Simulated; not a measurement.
# La2B12Sr2H2Br2, r2SCAN: a self-consistent calculation at fixed positions

Program: an electronic-structure code (development build), plane waves with its own PAW datasets. The cell is a stack of two films. It was generated, and needn't be a real material.

## Input

Lengths are in Å, energies in eV and positions fractional. Keys for the starting density, mixing and convergence are left out.

```yaml
crystal:
  lattice:
    - [4.198592, 0.000714, -0.000975]
    - [0.000714, 4.199435, 1.7e-05]
    - [-0.003798, 6.7e-05, 16.364578]
  atoms:
    - { symbol: La, position: [0.349962, 0.452789, 0.099153] }
    - { symbol: La, position: [0.357817, 0.441714, 0.33137] }
    - { symbol: B, position: [0.524808, 0.934789, 0.210715] }
    - { symbol: B, position: [0.528275, 0.973998, 0.460312] }
    - { symbol: B, position: [0.189402, 0.929619, 0.217573] }
    - { symbol: B, position: [0.16962, 0.921381, 0.466716] }
    - { symbol: B, position: [0.849974, 0.683401, 0.209321] }
    - { symbol: B, position: [0.842729, 0.682534, 0.444052] }
    - { symbol: B, position: [0.857605, 0.222105, 0.217825] }
    - { symbol: B, position: [0.850495, 0.26708, 0.461801] }
    - { symbol: B, position: [0.780881, 0.972896, 0.137572] }
    - { symbol: B, position: [0.900901, 0.968699, 0.379671] }
    - { symbol: B, position: [0.851414, 0.984512, 0.045059] }
    - { symbol: B, position: [0.83006, 0.941423, 0.291882] }
    - { symbol: Sr, position: [0.800071, 0.399317, 0.808086] }
    - { symbol: Sr, position: [0.324497, 0.923129, 0.670855] }
    - { symbol: H, position: [0.846226, 0.904843, 0.735227] }
    - { symbol: H, position: [0.398897, 0.409145, 0.735309] }
    - { symbol: Br, position: [0.80548, 0.419263, 0.587219] }
    - { symbol: Br, position: [0.284851, 0.918223, 0.893627] }
kpoints:
  mp_grid: { grid: [4, 4, 2], shift: [0.0, 0.0, 0.0] }
magnetization:
  spin_polarized: false
scf:
  occupations: { method: gaussian, width: 0.2329 }
  lower_state_search: "off"
hamiltonian:
  pseudopotentials: { kind: paw }
  xc: r2scan
basis:
  ecutwfc: 500
```

## Result

- Free energy: -27140.0229 eV per cell, -1357.0011 eV per atom (its zero depends on the PAW datasets)
- Energy extrapolated to zero smearing: -27139.9430 eV per cell
- Valence electrons: 94
- k-points at the start of the run: 20
- Spin: not polarised

Electrons near each atom are the smooth valence density's integral over a sphere (radii in Å: La 1.40, B 1.15, Sr 1.40, H 0.66, Br 1.40). The spheres may overlap, only waves up to 11 Å⁻¹ are summed, and the values aren't ionic charges.

| Atom | Electrons |
|---|---|
| La 1 | 8.19 |
| La 2 | 8.21 |
| B 3 | 3.98 |
| B 4 | 3.24 |
| B 5 | 3.57 |
| B 6 | 3.31 |
| B 7 | 3.49 |
| B 8 | 3.38 |
| B 9 | 3.39 |
| B 10 | 3.07 |
| B 11 | 3.80 |
| B 12 | 3.66 |
| B 13 | 2.70 |
| B 14 | 3.74 |
| Sr 15 | 8.05 |
| Sr 16 | 8.05 |
| H 17 | 0.70 |
| H 18 | 0.72 |
| Br 19 | 6.21 |
| Br 20 | 6.10 |

Long-wave Fourier components of the smooth valence density, as its integral over the cell times exp(-iG·r), in electrons:

| h k l | d, Å | Re | Im |
|---|---|---|---|
| 0 0 1 | 16.365 | -5.23 | -10.4 |
| 0 0 2 | 8.182 | -11.4 | -1.59 |
| 0 0 3 | 5.455 | -4.99 | -5.29 |
| 0 1 0 | 4.199 | 2.94 | -0.34 |
| 1 0 0 | 4.199 | -1.36 | 0.70 |
| 0 0 4 | 4.091 | -7.41 | 0.07 |
| 0 1 1 | 4.068 | 0.21 | -0.32 |
| 0 1 -1 | 4.068 | -1.54 | -0.32 |
| 1 0 -1 | 4.067 | -1.28 | -3.88 |
| 1 0 1 | 4.066 | -2.45 | -2.96 |
| 1 0 -2 | 3.736 | 2.73 | -3.04 |
| 0 1 2 | 3.736 | 1.25 | -0.38 |
| 0 1 -2 | 3.736 | -0.24 | 0.93 |
| 1 0 2 | 3.735 | 0.63 | 2.51 |

This state isn't known to be the ground state.
